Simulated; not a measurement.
# S4Nb2Na2, r2SCAN0: a self-consistent calculation at fixed positions

Program: an electronic-structure code (development build), plane waves with its own PAW datasets. The cell is strained, with displaced atoms. It was generated, and needn't be a real material.

## Input

Lengths are in Å, energies in eV and positions fractional. Keys for the starting density, mixing and convergence are left out.

```yaml
crystal:
  lattice:
    - [1.723618, 3.017764, -0.020014]
    - [-1.724831, 3.018465, 0.023571]
    - [-0.188016, 0.008859, 14.840558]
  atoms:
    - { symbol: S, position: [0.360347, 0.253397, 0.134074] }
    - { symbol: S, position: [0.672044, 0.740626, 0.623407] }
    - { symbol: S, position: [0.359028, 0.334567, 0.356541] }
    - { symbol: S, position: [0.619488, 0.672684, 0.862043] }
    - { symbol: Nb, position: [0.987153, 0.935395, 0.260046] }
    - { symbol: Nb, position: [0.967051, 0.974832, 0.739174] }
    - { symbol: Na, position: [0.995073, 0.032308, 0.992255] }
    - { symbol: Na, position: [0.036015, 0.06938, 0.505987] }
kpoints:
  mp_grid: { grid: [4, 4, 1], shift: [0, 0, 0] }
magnetization:
  spin_polarized: false
scf:
  occupations: { method: fermi_dirac }
hamiltonian:
  pseudopotentials: { kind: paw }
  xc: r2scan0
basis:
  ecutwfc: 500
```

## Result

The hybrid ran on the mesh above. Its free energy and density were then corrected to a 6×6×2 mesh, by adding the change that an r2SCAN run showed between the two meshes.

- Free energy: -15733.2616 eV per cell, -1966.6577 eV per atom (its zero depends on the PAW datasets)
- Valence electrons: 68
- k-points at the start of the run: 10
- Spin: not polarised

Electrons near each atom are the smooth valence density's integral over a sphere (radii in Å: S 1.32, Nb 1.40, Na 1.40). The spheres may overlap, only waves up to 11 Å⁻¹ are summed, and the values aren't ionic charges.

| Atom | Electrons |
|---|---|
| S 1 | 5.32 |
| S 2 | 5.50 |
| S 3 | 5.63 |
| S 4 | 5.36 |
| Nb 5 | 11.23 |
| Nb 6 | 11.03 |
| Na 7 | 8.32 |
| Na 8 | 8.39 |

Long-wave Fourier components of the smooth valence density, as the integral over the cell of the density times exp(-iG·r), in electrons:

| h k l | d, Å | Re | Im |
|---|---|---|---|
| 0 0 1 | 14.837 | -1.76 | 0.32 |
| 0 0 2 | 7.418 | -8.63 | -0.14 |
| 0 0 3 | 4.946 | 3.38 | 3.09 |
| 0 0 4 | 3.709 | 16.1 | -1.65 |
| 1 1 0 | 3.018 | 18.1 | 0.57 |
| 0 1 0 | 2.994 | 22.5 | -0.47 |
| 1 0 0 | 2.993 | 19.7 | 0.64 |
| 0 0 5 | 2.967 | -4.12 | 3.42 |
| 1 1 1 | 2.958 | 7.84 | 2.35 |
| 1 1 -1 | 2.957 | -5.93 | 0.70 |
| 0 1 1 | 2.948 | -5.60 | 1.57 |
| 1 0 -1 | 2.946 | 5.51 | 0.35 |
| 0 1 -1 | 2.922 | 5.03 | -0.49 |
| 1 0 1 | 2.922 | -7.63 | 1.67 |

This state isn't known to be the ground state.
